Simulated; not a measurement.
# S4In4, a composed functional: a self-consistent calculation at fixed positions

Program: an electronic-structure code (development build), plane waves with its own PAW datasets. The cell is a known structure type with other elements put in, then strained and with its atoms displaced. It was generated, and needn't be a real material.

## Input

Lengths are in Å, energies in eV and positions fractional. Keys for the starting density, mixing and convergence are left out.

```yaml
crystal:
  lattice:
    - [10.405643, -0.075005, -0.105979]
    - [-0.027974, 3.85848, 0.003227]
    - [0.168364, 0.002082, 4.330043]
  atoms:
    - { symbol: S, position: [0.174757, 0.477948, 0.481115] }
    - { symbol: S, position: [0.851208, 0.493652, 0.530309] }
    - { symbol: S, position: [0.332428, 0.983941, 0.006052] }
    - { symbol: S, position: [0.640043, 0.952369, 0.021969] }
    - { symbol: In, position: [0.37818, 0.488095, 0.619747] }
    - { symbol: In, position: [0.617398, 0.50725, 0.441035] }
    - { symbol: In, position: [0.106769, 0.016845, 0.930846] }
    - { symbol: In, position: [0.882941, 0.989252, 0.04783] }
kpoints:
  mp_grid: { grid: [1, 4, 3], shift: [0, 0, 0] }
magnetization:
  spin_polarized: false
scf:
  occupations: { method: fermi_dirac }
hamiltonian:
  pseudopotentials: { kind: paw }
  xc:
    exchange: pbe
    correlation: pbe
    exx: [{ coeff: 0.365, omega: 0.563 }, { coeff: 0.114 }]
basis:
  ecutwfc: 420
```

## Result

The hybrid ran on the mesh above. Its free energy and density were then corrected to a 2×5×4 mesh, by adding the change that a PBE run showed between the two meshes.

- Free energy: -26026.2549 eV per cell, -3253.2819 eV per atom (its zero depends on the PAW datasets)
- Valence electrons: 76
- k-points at the start of the run: 7
- Spin: not polarised

Electrons near each atom are the smooth valence density's integral over a sphere (radii in Å: S 1.32, In 1.40). The spheres may overlap, only waves up to 11 Å⁻¹ are summed, and the values aren't ionic charges.

| Atom | Electrons |
|---|---|
| S 1 | 5.47 |
| S 2 | 5.32 |
| S 3 | 5.43 |
| S 4 | 5.35 |
| In 5 | 11.70 |
| In 6 | 11.51 |
| In 7 | 11.58 |
| In 8 | 11.50 |

Long-wave Fourier components of the smooth valence density, as its integral over the cell times exp(-iG·r), in electrons:

| h k l | d, Å | Re | Im |
|---|---|---|---|
| 1 0 0 | 10.401 | 0.28 | -0.70 |
| 2 0 0 | 5.200 | -2.40 | 0.37 |
| 0 0 1 | 4.332 | 1.87 | 3.90 |
| 1 0 1 | 4.040 | 26.3 | -0.87 |
| 1 0 -1 | 3.958 | 5.90 | 0.01 |
| 0 1 0 | 3.858 | -0.21 | 0.18 |
| 1 -1 0 | 3.635 | 21.1 | 1.65 |
| 1 1 0 | 3.600 | 16.0 | -0.77 |
| 3 0 0 | 3.467 | 1.86 | 2.83 |
| 2 0 1 | 3.376 | -1.98 | 2.08 |
| 2 0 -1 | 3.282 | 5.92 | 0.74 |
| 2 -1 0 | 3.120 | 2.00 | -0.26 |
| 2 1 0 | 3.077 | 1.94 | -0.64 |
| 0 1 1 | 2.883 | 36.5 | -0.78 |

This state isn't known to be the ground state.
